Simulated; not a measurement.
# Li2P2H4O4, PBEsol: a self-consistent calculation at fixed positions

Program: an electronic-structure code (development build), plane waves with its own PAW datasets. The cell is a known structure type with other elements put in, at an estimated volume, with no exact symmetry. It was generated, and needn't be a real material.

## Input

Lengths are in Å, energies in eV and positions fractional. Keys for the starting density, mixing and convergence are left out.

```yaml
crystal:
  lattice:
    - [0.01463408, 5.09161025, -0.05934341]
    - [4.73471283, -2.53291574, 0.03949618]
    - [2.06514723, 0.07508349, -6.54376712]
  atoms:
    - { symbol: Li, position: [0.274025, 0.008701, 0.993243] }
    - { symbol: Li, position: [0.734783, 0.989971, 0.99472] }
    - { symbol: P, position: [0.810751, 0.613513, 0.727342] }
    - { symbol: P, position: [0.198363, 0.381012, 0.271907] }
    - { symbol: H, position: [0.678402, 0.695042, 0.565129] }
    - { symbol: H, position: [0.988866, 0.337531, 0.419648] }
    - { symbol: H, position: [0.351408, 0.336913, 0.420589] }
    - { symbol: H, position: [0.0339, 0.686559, 0.591122] }
    - { symbol: O, position: [0.910193, 0.828211, 0.871172] }
    - { symbol: O, position: [0.078069, 0.172371, 0.14657] }
    - { symbol: O, position: [0.651279, 0.28535, 0.850843] }
    - { symbol: O, position: [0.361584, 0.709611, 0.163848] }
kpoints:
  mp_grid: { grid: [4, 4, 3], shift: [0.0, 0.0, 0.5] }
magnetization:
  spin_polarized: false
scf:
  occupations: { method: fermi_dirac }
  lower_state_search: "off"
hamiltonian:
  pseudopotentials: { kind: paw }
  xc: pbesol
basis:
  ecutwfc: 420
```

## Result

- Free energy: -4197.1320 eV per cell, -349.7610 eV per atom (its zero depends on the PAW datasets)
- Energy extrapolated to zero smearing: -4197.1320 eV per cell
- Valence electrons: 44
- k-points at the start of the run: 26
- Spin: not polarised

Electrons near each atom are the smooth valence density's integral over a sphere (radii in Å: Li 1.40, P 1.39, H 0.66, O 0.95). The spheres may overlap, only waves up to 11 Å⁻¹ are summed, and the values aren't ionic charges.

| Atom | Electrons |
|---|---|
| Li 1 | 3.69 |
| Li 2 | 4.00 |
| P 3 | 7.33 |
| P 4 | 8.07 |
| H 5 | 0.77 |
| H 6 | 0.83 |
| H 7 | 0.83 |
| H 8 | 0.87 |
| O 9 | 5.78 |
| O 10 | 5.89 |
| O 11 | 5.88 |
| O 12 | 5.90 |

Long-wave Fourier components of the smooth valence density, as its integral over the cell times exp(-iG·r), in electrons:

| h k l | d, Å | Re | Im |
|---|---|---|---|
| 0 0 1 | 6.547 | 14.7 | -0.59 |
| 0 1 0 | 4.525 | 1.24 | 0.02 |
| 1 -1 0 | 4.439 | 4.97 | 0.70 |
| 1 0 0 | 4.434 | 4.96 | 0.52 |
| 0 1 1 | 4.386 | 4.55 | 0.25 |
| 1 0 1 | 3.992 | -15.1 | 1.15 |
| 1 -1 -1 | 3.913 | -15.1 | 0.53 |
| 1 -1 1 | 3.475 | 15.7 | -0.73 |
| 1 0 -1 | 3.418 | 15.2 | 0.67 |
| 0 1 -1 | 3.291 | 9.60 | -0.35 |
| 0 0 2 | 3.273 | -3.37 | 0.84 |
| 0 1 2 | 3.134 | 8.90 | 0.52 |
| 1 0 2 | 2.871 | -9.35 | 0.90 |
| 1 -1 -2 | 2.811 | -8.80 | -0.98 |

This state isn't known to be the ground state.
